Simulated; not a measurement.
# Cr4Si2O8, PBE +U: a self-consistent calculation at fixed positions

Program: an electronic-structure code (development build), plane waves with its own PAW datasets. The cell matches entry 9006276 of the Crystallography Open Database, at 1.000 times its volume per atom.

## Input

Lengths are in Å, energies in eV and positions fractional. Keys for the starting density, mixing and convergence are left out.

```yaml
crystal:
  lattice:
    - [0.0, 5.58369756, 4.79581079]
    - [2.85059034, 0.0, 4.79581079]
    - [2.85059034, 5.58369756, 0.0]
  atoms:
    - { symbol: Cr, position: [0.4816, 0.4816, 0.7684], spin: 3.0 }
    - { symbol: Cr, position: [0.7684, 0.7684, 0.4816], spin: 3.0 }
    - { symbol: Cr, position: [0.5184, 0.5184, 0.2316], spin: 3.0 }
    - { symbol: Cr, position: [0.2316, 0.2316, 0.5184], spin: 3.0 }
    - { symbol: Si, position: [0.125, 0.125, 0.125] }
    - { symbol: Si, position: [0.875, 0.875, 0.875] }
    - { symbol: O, position: [0.3229, 0.1401, 0.7747] }
    - { symbol: O, position: [0.1401, 0.3229, 0.2623] }
    - { symbol: O, position: [0.2623, 0.7747, 0.1401] }
    - { symbol: O, position: [0.7747, 0.2623, 0.3229] }
    - { symbol: O, position: [0.6771, 0.8599, 0.2253] }
    - { symbol: O, position: [0.8599, 0.6771, 0.7377] }
    - { symbol: O, position: [0.7377, 0.2253, 0.8599] }
    - { symbol: O, position: [0.2253, 0.7377, 0.6771] }
kpoints:
  mp_grid: { grid: [4, 4, 4], shift: [0.0, 0.5, 0.5] }
magnetization:
  spin_polarized: true
scf:
  occupations: { method: cold, width: 0.1818 }
hamiltonian:
  pseudopotentials: { kind: paw }
  xc: pbe
  hubbard:
    projectors: atomic
    sites: [{ species: Cr, l: d, u: 1.85, j: 0.87 }]
basis:
  ecutwfc: 420
```

## Result

- Free energy: -19327.6048 eV per cell, -1380.5432 eV per atom (its zero depends on the PAW datasets)
- Energy extrapolated to zero smearing: -19327.6048 eV per cell
- Valence electrons: 112
- k-points at the start of the run: 32 (the crystal's symmetry wasn't imposed)
- Spin: collinear
- Total spin moment of the cell: about 0.0 μB

Electrons near each atom are the smooth valence density's integral over a sphere (radii in Å: Cr 1.40, Si 1.40, O 0.95). The spheres may overlap, only waves up to 11 Å⁻¹ are summed, and the values aren't ionic charges. The spin moments are the program's own, from other spheres that don't overlap.

| Atom | Electrons | Spin moment, μB |
|---|---|---|
| Cr 1 | 13.41 | -2.87 |
| Cr 2 | 13.41 | 2.87 |
| Cr 3 | 13.41 | 2.87 |
| Cr 4 | 13.41 | -2.87 |
| Si 5 | 7.14 | 0.00 |
| Si 6 | 7.14 | 0.00 |
| O 7 | 5.86 | -0.01 |
| O 8 | 5.86 | -0.01 |
| O 9 | 5.86 | 0.01 |
| O 10 | 5.86 | 0.01 |
| O 11 | 5.86 | 0.01 |
| O 12 | 5.86 | 0.01 |
| O 13 | 5.86 | -0.01 |
| O 14 | 5.86 | -0.01 |

Long-wave Fourier components of the smooth valence density, as its integral over the cell times exp(-iG·r), in electrons:

| h k l | d, Å | Re | Im |
|---|---|---|---|
| 0 0 1 | 4.488 | -14.2 | 0.00 |
| 0 1 0 | 4.488 | -14.2 | 0.00 |
| 1 0 0 | 4.488 | -14.2 | 0.00 |
| 1 1 1 | 4.488 | 14.2 | 0.00 |
| 0 1 -1 | 3.638 | -1.11 | 0.00 |
| 2 1 1 | 3.638 | 1.11 | 0.00 |
| 1 0 2 | 2.964 | 0.22 | 0.00 |
| 1 -1 1 | 2.964 | -0.22 | 0.00 |
| 2 0 1 | 2.964 | 0.22 | 0.00 |
| 2 1 2 | 2.964 | 0.22 | 0.00 |
| 2 0 2 | 2.792 | -25.8 | 0.00 |
| 1 1 -1 | 2.706 | 27.3 | 0.00 |
| 1 2 0 | 2.706 | -27.3 | 0.00 |
| 2 1 0 | 2.706 | -27.3 | 0.00 |

This state isn't known to be the ground state.
